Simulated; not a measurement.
# LiCl, a composed functional: a self-consistent calculation at fixed positions

Program: an electronic-structure code (development build), plane waves with its own PAW datasets. The cell is a known structure type with other elements put in, then strained and with its atoms displaced. It was generated, and needn't be a real material.

## Input

Lengths are in Å, energies in eV and positions fractional. Keys for the starting density, mixing and convergence are left out.

```yaml
crystal:
  lattice:
    - [-0.02824, 2.68466, 2.697979]
    - [2.65717, 0.016986, 2.652754]
    - [2.6561, 2.638365, 0.018056]
  atoms:
    - { symbol: Li, position: [0.925935, 0.982004, 0.043319] }
    - { symbol: Cl, position: [0.430801, 0.576087, 0.462929] }
kpoints:
  mp_grid: { grid: [4, 4, 4], shift: [0, 0, 0] }
magnetization:
  spin_polarized: false
scf:
  occupations: { method: fermi_dirac, width: 0.0231 }
hamiltonian:
  pseudopotentials: { kind: paw }
  xc:
    exchange: pbe
    correlation: pbe
    exx: { coeff: 0.405, omega: 0.314 }
basis:
  ecutwfc: 420
```

## Result

The hybrid ran on the mesh above. Its free energy and density were then corrected to a 6×6×6 mesh, by adding the change that a PBE run showed between the two meshes.

- Free energy: -1289.0980 eV per cell, -644.5490 eV per atom (its zero depends on the PAW datasets)
- Valence electrons: 10
- k-points at the start of the run: 36
- Spin: not polarised

Electrons near each atom are the smooth valence density's integral over a sphere (radii in Å: Li 1.40, Cl 1.28). The spheres may overlap, only waves up to 11 Å⁻¹ are summed, and the values aren't ionic charges.

| Atom | Electrons |
|---|---|
| Li 1 | 2.55 |
| Cl 2 | 6.27 |

Long-wave Fourier components of the smooth valence density, as its integral over the cell times exp(-iG·r), in electrons:

| h k l | d, Å | Re | Im |
|---|---|---|---|
| 1 0 0 | 3.122 | -1.78 | -0.76 |
| 1 1 1 | 3.078 | -1.89 | -0.14 |
| 0 1 0 | 3.052 | -1.42 | 1.93 |
| 0 0 1 | 3.050 | -1.79 | -1.37 |
| 0 1 1 | 2.671 | 4.53 | -0.98 |
| 1 1 0 | 2.666 | 4.33 | 0.82 |
| 1 0 1 | 2.652 | 3.94 | 2.11 |
| 2 1 1 | 1.903 | 1.94 | 1.66 |
| 1 0 -1 | 1.896 | 2.15 | 1.20 |
| 1 -1 0 | 1.892 | 2.03 | 1.36 |
| 1 2 1 | 1.877 | 2.33 | 0.29 |
| 1 1 2 | 1.872 | 2.39 | 0.47 |
| 0 1 -1 | 1.858 | 2.09 | -0.11 |
| 2 1 0 | 1.624 | 0.26 | 0.95 |

This state isn't known to be the ground state.
